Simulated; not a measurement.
# C2MoMgO6, a composed functional: a self-consistent calculation at fixed positions

Program: an electronic-structure code (development build), plane waves with its own PAW datasets. The cell is a known structure type with other elements put in, at an estimated volume. It was generated, and needn't be a real material.

## Input

Lengths are in Å, energies in eV and positions fractional. Keys for the starting density, mixing and convergence are left out.

```yaml
crystal:
  lattice:
    - [-0.001249, 4.766959, 0.0]
    - [4.765821, 0.0, 0.0]
    - [2.382876, 2.382174, -3.390577]
  atoms:
    - { symbol: C, position: [0.25154, 0.7515, 0.4998] }
    - { symbol: C, position: [0.74846, 0.2485, 0.5002] }
    - { symbol: Mo, position: [0.0, 0.0, 0.0] }
    - { symbol: Mg, position: [0.5, 0.5, 0.0] }
    - { symbol: O, position: [0.23148, 0.2408, 0.50606] }
    - { symbol: O, position: [0.76852, 0.7592, 0.49394] }
    - { symbol: O, position: [0.2188, 0.25862, 0.01536] }
    - { symbol: O, position: [0.7812, 0.74138, 0.98464] }
    - { symbol: O, position: [0.26686, 0.77728, 0.0164] }
    - { symbol: O, position: [0.73314, 0.22272, 0.9836] }
kpoints:
  mp_grid: { grid: [3, 3, 3], shift: [0, 0, 0] }
magnetization:
  spin_polarized: false
scf:
  occupations: { method: fermi_dirac }
hamiltonian:
  pseudopotentials: { kind: paw }
  xc:
    exchange: pbe
    correlation: pbe
    exx: [{ coeff: 0.243, omega: 0.708 }, { coeff: 0.048 }]
basis:
  ecutwfc: 420
```

## Result

The hybrid ran on the mesh above. Its free energy and density were then corrected to a 5×5×5 mesh, by adding the change that a PBE run showed between the two meshes.

- Free energy: -10756.0213 eV per cell, -1075.6021 eV per atom (its zero depends on the PAW datasets)
- Valence electrons: 68
- k-points at the start of the run: 14
- Spin: not polarised

Electrons near each atom are the smooth valence density's integral over a sphere (radii in Å: C 1.06, Mo 1.40, Mg 1.40, O 0.95). The spheres may overlap, only waves up to 11 Å⁻¹ are summed, and the values aren't ionic charges.

| Atom | Electrons |
|---|---|
| C 1 | 2.76 |
| C 2 | 2.76 |
| Mo 3 | 18.02 |
| Mg 4 | 14.02 |
| O 5 | 6.02 |
| O 6 | 6.02 |
| O 7 | 6.03 |
| O 8 | 6.03 |
| O 9 | 6.02 |
| O 10 | 6.02 |

Long-wave Fourier components of the smooth valence density, as its integral over the cell times exp(-iG·r), in electrons:

| h k l | d, Å | Re | Im |
|---|---|---|---|
| 1 0 0 | 3.901 | 3.37 | 0.00 |
| 0 1 1 | 3.900 | 2.33 | 0.00 |
| 1 0 1 | 3.899 | -0.48 | 0.00 |
| 0 1 0 | 3.899 | 3.15 | 0.00 |
| 0 0 1 | 3.391 | 21.2 | 0.00 |
| 1 -1 0 | 3.371 | 20.9 | 0.00 |
| 1 1 1 | 3.370 | 20.4 | 0.00 |
| 1 -1 -1 | 2.391 | 7.17 | 0.00 |
| 1 1 0 | 2.390 | 7.35 | 0.00 |
| 1 -1 1 | 2.390 | 7.38 | 0.00 |
| 1 1 2 | 2.390 | 6.63 | 0.00 |
| 2 0 1 | 2.384 | 8.03 | 0.00 |
| 0 2 1 | 2.383 | 8.33 | 0.00 |
| 1 0 -1 | 2.043 | -0.42 | 0.00 |

This state isn't known to be the ground state.
